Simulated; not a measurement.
# Li2Se2Ge2, a composed functional: a self-consistent calculation at fixed positions

Program: an electronic-structure code (development build), plane waves with its own PAW datasets. The cell is a known structure type with other elements put in, then strained and with its atoms displaced. It was generated, and needn't be a real material.

## Input

Lengths are in Å, energies in eV and positions fractional. Keys for the starting density, mixing and convergence are left out.

```yaml
crystal:
  lattice:
    - [3.671948, 0.004073, 0.004145]
    - [0.004073, 3.688524, -0.002852]
    - [0.009167, -0.006308, 8.157452]
  atoms:
    - { symbol: Li, position: [0.975068, 0.517095, 0.284583] }
    - { symbol: Li, position: [0.487803, 0.013663, 0.734173] }
    - { symbol: Se, position: [0.031127, 0.444857, 0.612982] }
    - { symbol: Se, position: [0.507317, 0.015845, 0.359943] }
    - { symbol: Ge, position: [0.9883, 0.036522, 0.01206] }
    - { symbol: Ge, position: [0.465681, 0.486789, 0.984278] }
kpoints:
  mp_grid: { grid: [3, 3, 2], shift: [0, 0, 0] }
magnetization:
  spin_polarized: false
scf:
  occupations: { method: fermi_dirac, width: 0.0723 }
hamiltonian:
  pseudopotentials: { kind: paw }
  xc: { exchange: pbe, correlation: pbe, exx: { coeff: 0.308 } }
basis:
  ecutwfc: 420
```

## Result

The hybrid ran on the mesh above. Its free energy and density were then corrected to a 5×5×3 mesh, by adding the change that a PBE run showed between the two meshes.

- Free energy: -19943.4842 eV per cell, -3323.9140 eV per atom (its zero depends on the PAW datasets)
- Valence electrons: 66
- k-points at the start of the run: 10
- Spin: not polarised

Electrons near each atom are the smooth valence density's integral over a sphere (radii in Å: Li 1.40, Se 1.40, Ge 1.40). The spheres may overlap, only waves up to 11 Å⁻¹ are summed, and the values aren't ionic charges.

| Atom | Electrons |
|---|---|
| Li 1 | 2.82 |
| Li 2 | 2.73 |
| Se 3 | 14.80 |
| Se 4 | 14.80 |
| Ge 5 | 12.85 |
| Ge 6 | 12.87 |

Long-wave Fourier components of the smooth valence density, as its integral over the cell times exp(-iG·r), in electrons:

| h k l | d, Å | Re | Im |
|---|---|---|---|
| 0 0 1 | 8.157 | 4.19 | -1.45 |
| 0 0 2 | 4.079 | 17.3 | 0.92 |
| 0 1 0 | 3.688 | 0.42 | -8.63 |
| 1 0 0 | 3.672 | 0.00 | -3.13 |
| 0 1 -1 | 3.363 | -1.02 | 14.5 |
| 0 1 1 | 3.359 | 2.93 | -13.4 |
| 1 0 1 | 3.351 | 1.35 | 10.8 |
| 1 0 -1 | 3.345 | -3.90 | -10.9 |
| 0 1 -2 | 2.738 | -0.90 | -18.2 |
| 0 1 2 | 2.734 | -6.32 | 12.1 |
| 1 0 2 | 2.732 | 1.71 | -23.6 |
| 1 0 -2 | 2.726 | 5.92 | 20.1 |
| 0 0 3 | 2.719 | 33.6 | 4.09 |
| 1 1 0 | 2.605 | -5.67 | 1.10 |

This state isn't known to be the ground state.
